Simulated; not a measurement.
# Tb2Al4Si4, PBE: a self-consistent calculation at fixed positions

Program: an electronic-structure code (development build), plane waves with its own PAW datasets. The cell matches entry 1521449 of the Crystallography Open Database, at 1.013 times its volume per atom.

## Input

Lengths are in Å, energies in eV and positions fractional. Keys for the starting density, mixing and convergence are left out.

```yaml
crystal:
  lattice:
    - [4.2015584, 0.0, 6.6236805]
    - [-2.1007792, 3.63865602, 0.0]
    - [4.2015584, 0.0, -6.6236805]
  atoms:
    - { symbol: Tb, position: [0.0, 0.0, 0.0], spin: 6.0 }
    - { symbol: Tb, position: [0.5, 0.0, 0.5], spin: 6.0 }
    - { symbol: Al, position: [0.48875, 0.6667, 0.84455] }
    - { symbol: Al, position: [0.98875, 0.6667, 0.34455] }
    - { symbol: Al, position: [0.01125, 0.3333, 0.65545] }
    - { symbol: Al, position: [0.51125, 0.3333, 0.15545] }
    - { symbol: Si, position: [0.29675, 0.6667, 0.03655] }
    - { symbol: Si, position: [0.79675, 0.6667, 0.53655] }
    - { symbol: Si, position: [0.20325, 0.3333, 0.46345] }
    - { symbol: Si, position: [0.70325, 0.3333, 0.96345] }
kpoints:
  mp_grid: { grid: [3, 5, 3], shift: [0.5, 0.5, 0.5] }
magnetization:
  spin_polarized: true
scf:
  occupations: { method: fermi_dirac }
hamiltonian:
  pseudopotentials: { kind: paw }
  xc: pbe
basis:
  ecutwfc: 420
```

## Result

- Free energy: -24584.7463 eV per cell, -2458.4746 eV per atom (its zero depends on the PAW datasets)
- Energy extrapolated to zero smearing: -24584.5291 eV per cell
- Valence electrons: 66
- k-points at the start of the run: 23
- Spin: collinear
- Total spin moment of the cell: about 11.5 μB

Electrons near each atom are the smooth valence density's integral over a sphere (radii in Å: Tb 1.40, Al 1.40, Si 1.40). The spheres may overlap, only waves up to 11 Å⁻¹ are summed, and the values aren't ionic charges. The spin moments are the program's own, from other spheres that don't overlap.

| Atom | Electrons | Spin moment, μB |
|---|---|---|
| Tb 1 | 16.79 | 5.76 |
| Tb 2 | 16.79 | 5.76 |
| Al 3 | 2.18 | -0.01 |
| Al 4 | 2.18 | -0.01 |
| Al 5 | 2.18 | -0.01 |
| Al 6 | 2.18 | -0.01 |
| Si 7 | 3.52 | -0.02 |
| Si 8 | 3.52 | -0.02 |
| Si 9 | 3.52 | -0.02 |
| Si 10 | 3.52 | -0.02 |

Long-wave Fourier components of the smooth valence density, as its integral over the cell times exp(-iG·r), in electrons:

| h k l | d, Å | Re | Im |
|---|---|---|---|
| 1 0 -1 | 6.624 | 27.4 | 0.00 |
| 1 0 1 | 3.639 | 20.9 | 0.00 |
| 1 -1 1 | 3.639 | 20.9 | 0.00 |
| 0 1 0 | 3.639 | 20.9 | 0.00 |
| 2 0 -2 | 3.312 | 18.4 | 0.00 |
| 0 0 2 | 3.189 | 27.9 | 0.00 |
| 0 1 -2 | 3.189 | 22.2 | 0.00 |
| 2 0 0 | 3.189 | 22.2 | 0.00 |
| 2 -1 0 | 3.189 | 27.9 | 0.00 |
| 1 1 -1 | 3.189 | 27.9 | 0.00 |
| 1 -1 -1 | 3.189 | 22.2 | 0.00 |
| 1 0 -3 | 2.449 | 20.3 | 0.00 |
| 1 1 -3 | 2.449 | 20.3 | 0.00 |
| 3 -1 -1 | 2.449 | 20.3 | 0.00 |

This state isn't known to be the ground state. An open f shell has many self-consistent states, and a run often ends in a higher one.
